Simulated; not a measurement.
# Hg2Sc2Ti2OAs2Rh2La2, PBE: a self-consistent calculation at fixed positions

Program: an electronic-structure code (development build), plane waves with its own PAW datasets. The cell is a stack of two films. It was generated, and needn't be a real material.

## Input

Lengths are in Å, energies in eV and positions fractional. Keys for the starting density, mixing and convergence are left out.

```yaml
crystal:
  lattice:
    - [4.27102, -0.023084, -0.06701]
    - [0.023084, -4.17225, 0.037117]
    - [-0.26821, -0.148561, 16.266846]
  atoms:
    - { symbol: Hg, position: [0.796957, 0.93953, 0.024925] }
    - { symbol: Hg, position: [0.812431, 0.985102, 0.25242] }
    - { symbol: Sc, position: [0.330534, 0.501201, 0.319016] }
    - { symbol: Sc, position: [0.852239, 0.979187, 0.451975] }
    - { symbol: Ti, position: [0.879014, 0.487315, 0.153258] }
    - { symbol: Ti, position: [0.319549, 0.016466, 0.148594] }
    - { symbol: O, position: [0.33577, 0.529099, 0.129704] }
    - { symbol: As, position: [0.391249, 0.580308, 0.696875] }
    - { symbol: As, position: [0.99059, 0.58595, 0.939787] }
    - { symbol: Rh, position: [0.449884, 0.607307, 0.550121] }
    - { symbol: Rh, position: [0.985029, 0.639917, 0.766674] }
    - { symbol: La, position: [0.884138, 0.125929, 0.639349] }
    - { symbol: La, position: [0.427454, 0.111704, 0.861104] }
kpoints:
  mp_grid: { grid: [4, 4, 2], shift: [0.0, 0.5, 0.0] }
magnetization:
  spin_polarized: false
scf:
  occupations: { method: fermi_dirac }
  lower_state_search: "off"
hamiltonian:
  pseudopotentials: { kind: paw }
  xc: pbe
basis:
  ecutwfc: 420
```

## Result

- Free energy: -72487.9855 eV per cell, -5575.9989 eV per atom (its zero depends on the PAW datasets)
- Energy extrapolated to zero smearing: -72487.7853 eV per cell
- Valence electrons: 178
- k-points at the start of the run: 16
- Spin: not polarised

Electrons near each atom are the smooth valence density's integral over a sphere (radii in Å: Hg 1.40, Sc 1.40, Ti 1.40, O 0.95, As 1.40, Rh 1.40, La 1.40). The spheres may overlap, only waves up to 11 Å⁻¹ are summed, and the values aren't ionic charges.

| Atom | Electrons |
|---|---|
| Hg 1 | 18.93 |
| Hg 2 | 18.87 |
| Sc 3 | 9.26 |
| Sc 4 | 9.27 |
| Ti 5 | 11.06 |
| Ti 6 | 11.02 |
| O 7 | 5.65 |
| As 8 | 14.71 |
| As 9 | 14.37 |
| Rh 10 | 16.12 |
| Rh 11 | 16.56 |
| La 12 | 8.31 |
| La 13 | 8.19 |

Long-wave Fourier components of the smooth valence density, as its integral over the cell times exp(-iG·r), in electrons:

| h k l | d, Å | Re | Im |
|---|---|---|---|
| 0 0 1 | 16.259 | 16.9 | -1.63 |
| 0 0 2 | 8.129 | -13.4 | -23.7 |
| 0 0 3 | 5.420 | -0.78 | 5.86 |
| 1 0 0 | 4.269 | 13.9 | 14.0 |
| 0 1 0 | 4.171 | -5.95 | 29.7 |
| 1 0 -1 | 4.162 | 8.74 | 10.4 |
| 1 0 1 | 4.097 | 35.4 | 8.86 |
| 0 0 4 | 4.065 | 18.2 | 6.79 |
| 0 1 1 | 4.059 | -2.46 | -25.7 |
| 0 1 -1 | 4.023 | 21.4 | 28.6 |
| 1 0 -2 | 3.831 | -1.38 | -1.84 |
| 0 1 2 | 3.739 | 11.0 | 6.47 |
| 1 0 2 | 3.730 | -5.27 | 23.7 |
| 0 1 -2 | 3.684 | 6.86 | -0.14 |

This state isn't known to be the ground state.
